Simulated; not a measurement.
# Sr6Ge4N4, PBE: a self-consistent calculation at fixed positions

Program: an electronic-structure code (development build), plane waves with its own PAW datasets. The cell is strained, with displaced atoms. It was generated, and needn't be a real material.

## Input

Lengths are in Å, energies in eV and positions fractional. Keys for the starting density, mixing and convergence are left out.

```yaml
crystal:
  lattice:
    - [8.972433, -0.01845, -0.059361]
    - [-0.007932, 3.923826, -0.086004]
    - [-3.714028, -0.190022, 9.000259]
  atoms:
    - { symbol: Sr, position: [0.309536, 0.261313, 0.945459] }
    - { symbol: Sr, position: [0.684114, 0.754519, 0.054724] }
    - { symbol: Sr, position: [0.517383, 0.222892, 0.659366] }
    - { symbol: Sr, position: [0.470774, 0.765299, 0.327823] }
    - { symbol: Sr, position: [0.121763, 0.26784, 0.344206] }
    - { symbol: Sr, position: [0.882426, 0.75827, 0.657909] }
    - { symbol: Ge, position: [0.75761, 0.25123, 0.35838] }
    - { symbol: Ge, position: [0.248342, 0.750969, 0.655753] }
    - { symbol: Ge, position: [0.919507, 0.278826, 0.942321] }
    - { symbol: Ge, position: [0.104552, 0.768672, 0.073118] }
    - { symbol: "N", position: [0.674616, 0.226664, 0.501686] }
    - { symbol: "N", position: [0.311634, 0.760488, 0.491732] }
    - { symbol: "N", position: [0.588811, 0.237115, 0.185501] }
    - { symbol: "N", position: [0.425099, 0.766832, 0.821924] }
kpoints:
  mp_grid: { grid: [2, 5, 2], shift: [0.5, 0.5, 0.0] }
magnetization:
  spin_polarized: false
scf:
  occupations: { method: gaussian, width: 0.2193 }
  lower_state_search: "off"
hamiltonian:
  pseudopotentials: { kind: paw }
  xc: pbe
basis:
  ecutwfc: 420
```

## Result

- Free energy: -39989.8157 eV per cell, -2856.4154 eV per atom (its zero depends on the PAW datasets)
- Energy extrapolated to zero smearing: -39989.7738 eV per cell
- Valence electrons: 136
- k-points at the start of the run: 10
- Spin: not polarised

Electrons near each atom are the smooth valence density's integral over a sphere (radii in Å: Sr 1.40, Ge 1.40, N 1.02). The spheres may overlap, only waves up to 11 Å⁻¹ are summed, and the values aren't ionic charges.

| Atom | Electrons |
|---|---|
| Sr 1 | 8.09 |
| Sr 2 | 8.10 |
| Sr 3 | 8.16 |
| Sr 4 | 8.14 |
| Sr 5 | 8.07 |
| Sr 6 | 8.05 |
| Ge 7 | 13.81 |
| Ge 8 | 13.69 |
| Ge 9 | 12.92 |
| Ge 10 | 12.96 |
| N 11 | 4.86 |
| N 12 | 4.81 |
| N 13 | 4.88 |
| N 14 | 4.88 |

Long-wave Fourier components of the smooth valence density, as its integral over the cell times exp(-iG·r), in electrons:

| h k l | d, Å | Re | Im |
|---|---|---|---|
| 0 0 1 | 8.969 | 0.90 | -1.09 |
| 1 0 0 | 8.270 | -0.90 | -2.46 |
| 1 0 -1 | 7.763 | 2.91 | -1.28 |
| 1 0 1 | 5.163 | 27.0 | -1.96 |
| 1 0 -2 | 4.799 | 22.8 | 1.59 |
| 0 0 2 | 4.484 | 10.8 | -0.78 |
| 2 0 -1 | 4.472 | 38.8 | -2.64 |
| 2 0 0 | 4.135 | -10.5 | -0.92 |
| 0 1 0 | 3.921 | 1.98 | 0.20 |
| 2 0 -2 | 3.881 | 11.0 | -0.95 |
| 0 1 -1 | 3.652 | 9.36 | 1.18 |
| 1 -1 0 | 3.572 | -31.0 | 0.69 |
| 0 1 1 | 3.536 | -13.2 | 0.83 |
| 1 1 -1 | 3.526 | -8.62 | -1.39 |

This state isn't known to be the ground state.
